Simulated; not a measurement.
# F6CdPt, a composed functional: a self-consistent calculation at fixed positions

Program: an electronic-structure code (development build), plane waves with its own PAW datasets. The cell matches entry 1536607 of the Crystallography Open Database, at 1.012 times its volume per atom.

## Input

Lengths are in Å, energies in eV and positions fractional. Keys for the starting density, mixing and convergence are left out.

```yaml
crystal:
  lattice:
    - [5.137812, 0.0, 0.0]
    - [-2.568906, 4.449478, 0.0]
    - [-2.568906, 1.483159, 4.893199]
  atoms:
    - { symbol: F, position: [0.248, 0.085, 0.787] }
    - { symbol: F, position: [0.915, 0.376, 0.787] }
    - { symbol: F, position: [0.624, 0.752, 0.787] }
    - { symbol: F, position: [0.752, 0.915, 0.213] }
    - { symbol: F, position: [0.085, 0.624, 0.213] }
    - { symbol: F, position: [0.376, 0.248, 0.213] }
    - { symbol: Cd, position: [0.5, 0.5, 0.5] }
    - { symbol: Pt, position: [0.0, 0.0, 0.0] }
kpoints:
  mp_grid: { grid: [4, 4, 4], shift: [0.0, 0.0, 0.0] }
magnetization:
  spin_polarized: false
scf:
  occupations: { method: fermi_dirac }
  lower_state_search: "off"
hamiltonian:
  pseudopotentials: { kind: paw }
  xc: { exchange: r2scan, correlation: pbe }
basis:
  ecutwfc: 500
```

## Result

- Free energy: -25659.5156 eV per cell, -3207.4395 eV per atom (its zero depends on the PAW datasets)
- Energy extrapolated to zero smearing: -25659.5156 eV per cell
- Valence electrons: 80
- k-points at the start of the run: 14
- Spin: not polarised

Electrons near each atom are the smooth valence density's integral over a sphere (radii in Å: F 0.96, Cd 1.40, Pt 1.40). The spheres may overlap, only waves up to 11 Å⁻¹ are summed, and the values aren't ionic charges.

| Atom | Electrons |
|---|---|
| F 1 | 6.78 |
| F 2 | 6.78 |
| F 3 | 6.78 |
| F 4 | 6.78 |
| F 5 | 6.78 |
| F 6 | 6.78 |
| Cd 7 | 18.56 |
| Pt 8 | 17.77 |

Long-wave Fourier components of the smooth valence density, as its integral over the cell times exp(-iG·r), in electrons:

| h k l | d, Å | Re | Im |
|---|---|---|---|
| 0 0 1 | 4.893 | 6.51 | 0.00 |
| 0 1 0 | 4.258 | -0.56 | 0.00 |
| 1 0 0 | 4.258 | -0.56 | 0.00 |
| 1 -1 -1 | 4.258 | -0.56 | 0.00 |
| 0 1 1 | 3.805 | 30.6 | 0.00 |
| 1 0 -1 | 3.805 | 30.6 | 0.00 |
| 1 -1 0 | 3.805 | 30.6 | 0.00 |
| 0 1 -1 | 2.831 | 21.1 | 0.00 |
| 1 0 1 | 2.831 | 21.1 | 0.00 |
| 1 -1 -2 | 2.831 | 21.1 | 0.00 |
| 1 1 0 | 2.569 | 6.61 | 0.00 |
| 1 -2 -1 | 2.569 | 6.61 | 0.00 |
| 2 -1 -1 | 2.569 | 6.61 | 0.00 |
| 1 -1 1 | 2.450 | -3.54 | 0.00 |

This state isn't known to be the ground state.
